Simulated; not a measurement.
# Hg6Ge4S16K4, a composed functional: a self-consistent calculation at fixed positions

Program: an electronic-structure code (development build), plane waves with its own PAW datasets. The cell is a slab in vacuum. It was generated, and needn't be a real material.

## Input

Lengths are in Å, energies in eV and positions fractional. Keys for the starting density, mixing and convergence are left out.

```yaml
crystal:
  lattice:
    - [9.847953, 0.0, 0.0]
    - [0.957671, -9.476004, 0.0]
    - [0.0, 0.0, 24.272163]
  atoms:
    - { symbol: Hg, position: [0.507921, 0.72276, 0.45736069] }
    - { symbol: Hg, position: [0.516881, 0.203517, 0.62593235] }
    - { symbol: Hg, position: [0.508747, 0.216352, 0.46198233] }
    - { symbol: Hg, position: [0.517245, 0.719159, 0.63526045] }
    - { symbol: Hg, position: [0.996229, 0.730081, 0.40343978] }
    - { symbol: Hg, position: [0.005152, 0.215191, 0.57097557] }
    - { symbol: Ge, position: [0.276918, 0.48838, 0.35019541] }
    - { symbol: Ge, position: [0.27884, 0.985389, 0.522624] }
    - { symbol: Ge, position: [0.725428, 0.953423, 0.35029559] }
    - { symbol: Ge, position: [0.73781, 0.456684, 0.52329854] }
    - { symbol: S, position: [0.458066, 0.477116, 0.39828585] }
    - { symbol: S, position: [0.465664, 0.957672, 0.57143173] }
    - { symbol: S, position: [0.546089, 0.981711, 0.39748107] }
    - { symbol: S, position: [0.554749, 0.45355, 0.57287165] }
    - { symbol: S, position: [0.09301, 0.489635, 0.39937514] }
    - { symbol: S, position: [0.100037, 0.974053, 0.57120799] }
    - { symbol: S, position: [0.924258, 0.966952, 0.40431067] }
    - { symbol: S, position: [0.932414, 0.446126, 0.5758697] }
    - { symbol: S, position: [0.269361, 0.798736, 0.46834444] }
    - { symbol: S, position: [0.277668, 0.276348, 0.6418316] }
    - { symbol: S, position: [0.756346, 0.64074, 0.46768859] }
    - { symbol: S, position: [0.759887, 0.131153, 0.64226771] }
    - { symbol: S, position: [0.268143, 0.183394, 0.47490423] }
    - { symbol: S, position: [0.266498, 0.66615, 0.64980459] }
    - { symbol: S, position: [0.75815, 0.249269, 0.4760022] }
    - { symbol: S, position: [0.762251, 0.740198, 0.64631165] }
    - { symbol: K, position: [0.233787, 0.016504, 0.35356079] }
    - { symbol: K, position: [0.235968, 0.499639, 0.52741928] }
    - { symbol: K, position: [0.777912, 0.446838, 0.35359819] }
    - { symbol: K, position: [0.777722, 0.937626, 0.52657577] }
kpoints:
  mp_grid: { grid: [2, 2, 1], shift: [0.0, 0.0, 0.0] }
magnetization:
  spin_polarized: false
scf:
  occupations: { method: fermi_dirac }
  lower_state_search: "off"
hamiltonian:
  pseudopotentials: { kind: paw }
  xc: { exchange: { slater: 0.11, rpbe: 0.89 }, correlation: lda }
efield:
  axis: 3
  dipole_correction: true
  amplitude: 0.092
basis:
  ecutwfc: 420
```

## Result

- Free energy: -121457.6991 eV per cell, -4048.5900 eV per atom (its zero depends on the PAW datasets)
- Energy extrapolated to zero smearing: -121457.4166 eV per cell
- Valence electrons: 308
- k-points at the start of the run: 4
- Spin: not polarised

Electrons near each atom are the smooth valence density's integral over a sphere (radii in Å: Hg 1.40, Ge 1.40, S 1.32, K 1.40). The spheres may overlap, only waves up to 11 Å⁻¹ are summed, and the values aren't ionic charges.

| Atom | Electrons |
|---|---|
| Hg 1 | 18.59 |
| Hg 2 | 18.60 |
| Hg 3 | 18.58 |
| Hg 4 | 18.52 |
| Hg 5 | 18.69 |
| Hg 6 | 18.70 |
| Ge 7 | 13.10 |
| Ge 8 | 13.55 |
| Ge 9 | 12.96 |
| Ge 10 | 13.31 |
| S 11 | 5.43 |
| S 12 | 5.37 |
| S 13 | 5.46 |
| S 14 | 5.35 |
| S 15 | 5.47 |
| S 16 | 5.45 |
| S 17 | 5.41 |
| S 18 | 5.43 |
| S 19 | 5.44 |
| S 20 | 5.05 |
| S 21 | 5.40 |
| S 22 | 5.05 |
| S 23 | 5.42 |
| S 24 | 4.94 |
| S 25 | 5.34 |
| S 26 | 5.00 |
| K 27 | 7.79 |
| K 28 | 7.84 |
| K 29 | 7.79 |
| K 30 | 7.84 |

Long-wave Fourier components of the smooth valence density, as its integral over the cell times exp(-iG·r), in electrons:

| h k l | d, Å | Re | Im |
|---|---|---|---|
| 0 0 1 | 24.272 | -250 | -1.95 |
| 0 0 2 | 12.136 | 116 | 1.71 |
| 1 0 0 | 9.798 | -44.8 | 5.35 |
| 0 1 0 | 9.476 | 4.27 | 0.34 |
| 1 0 1 | 9.086 | 32.6 | -23.0 |
| 1 0 -1 | 9.086 | 37.2 | 14.6 |
| 0 1 1 | 8.827 | 13.3 | 6.72 |
| 0 1 -1 | 8.827 | -22.1 | -1.20 |
| 0 0 3 | 8.091 | 7.87 | 0.25 |
| 1 0 2 | 7.624 | -10.6 | 21.0 |
| 1 0 -2 | 7.624 | -15.9 | -18.5 |
| 0 1 2 | 7.469 | -27.7 | -15.9 |
| 0 1 -2 | 7.469 | 36.3 | -2.54 |
| 1 1 0 | 7.182 | -3.90 | 0.20 |

This state isn't known to be the ground state.
